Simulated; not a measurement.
# CsNiF4C2, a composed functional: a self-consistent calculation at fixed positions

Program: an electronic-structure code (development build), plane waves with its own PAW datasets. The cell is a crystal's, with a point defect. It was generated, and needn't be a real material.

## Input

Lengths are in Å, energies in eV and positions fractional. Keys for the starting density, mixing and convergence are left out.

```yaml
crystal:
  lattice:
    - [1.873963, 3.305821, 0.001768]
    - [-1.89467, 3.317776, 0.007375]
    - [-0.016389, 0.015428, 11.095716]
  atoms:
    - { symbol: Cs, position: [0.984816, 0.03229, 0.50155] }
    - { symbol: Ni, position: [0.031236, 0.933006, 0.005031] }
    - { symbol: F, position: [0.661632, 0.61597, 0.383352] }
    - { symbol: F, position: [0.302202, 0.315809, 0.879604] }
    - { symbol: F, position: [0.679461, 0.651824, 0.121357] }
    - { symbol: F, position: [0.363353, 0.350935, 0.625657] }
    - { symbol: C, position: [0.690495, 0.647488, 0.243105] }
    - { symbol: C, position: [0.325307, 0.312923, 0.744716] }
kpoints:
  mp_grid: { grid: [6, 6, 2], shift: [0.5, 0.0, 0.0] }
magnetization:
  spin_polarized: false
scf:
  occupations: { method: fermi_dirac }
  lower_state_search: "off"
hamiltonian:
  pseudopotentials: { kind: paw }
  xc:
    exchange: { pbe: { weight: 1.0, kappa: 0.671, mu: 0.2428 } }
    correlation: pbe
basis:
  ecutwfc: 420
```

## Result

- Free energy: -15257.2687 eV per cell, -1907.1586 eV per atom (its zero depends on the PAW datasets)
- Energy extrapolated to zero smearing: -15257.0914 eV per cell
- Valence electrons: 63
- k-points at the start of the run: 36
- Spin: not polarised

Electrons near each atom are the smooth valence density's integral over a sphere (radii in Å: Cs 1.40, Ni 1.38, F 0.96, C 1.06). The spheres may overlap, only waves up to 11 Å⁻¹ are summed, and the values aren't ionic charges.

| Atom | Electrons |
|---|---|
| Cs 1 | 6.88 |
| Ni 2 | 16.84 |
| F 3 | 6.80 |
| F 4 | 6.68 |
| F 5 | 6.79 |
| F 6 | 6.90 |
| C 7 | 4.00 |
| C 8 | 4.14 |

Long-wave Fourier components of the smooth valence density, as its integral over the cell times exp(-iG·r), in electrons:

| h k l | d, Å | Re | Im |
|---|---|---|---|
| 0 0 1 | 11.096 | 9.42 | -0.23 |
| 0 0 2 | 5.548 | 17.2 | -1.47 |
| 0 0 3 | 3.699 | 10.4 | -1.88 |
| 1 1 0 | 3.312 | 5.48 | 1.32 |
| 0 1 0 | 3.284 | 1.25 | 3.47 |
| 1 0 0 | 3.267 | 4.78 | -2.02 |
| 1 1 1 | 3.176 | -9.79 | 1.10 |
| 1 1 -1 | 3.171 | 23.6 | 4.77 |
| 0 1 1 | 3.153 | 27.0 | 7.65 |
| 0 1 -1 | 3.146 | -5.27 | 5.06 |
| 1 0 -1 | 3.135 | -4.93 | -2.92 |
| 1 0 1 | 3.133 | 29.0 | -4.48 |
| 1 1 2 | 2.847 | 20.1 | 0.49 |
| 1 1 -2 | 2.840 | 15.2 | 4.09 |

This state isn't known to be the ground state.
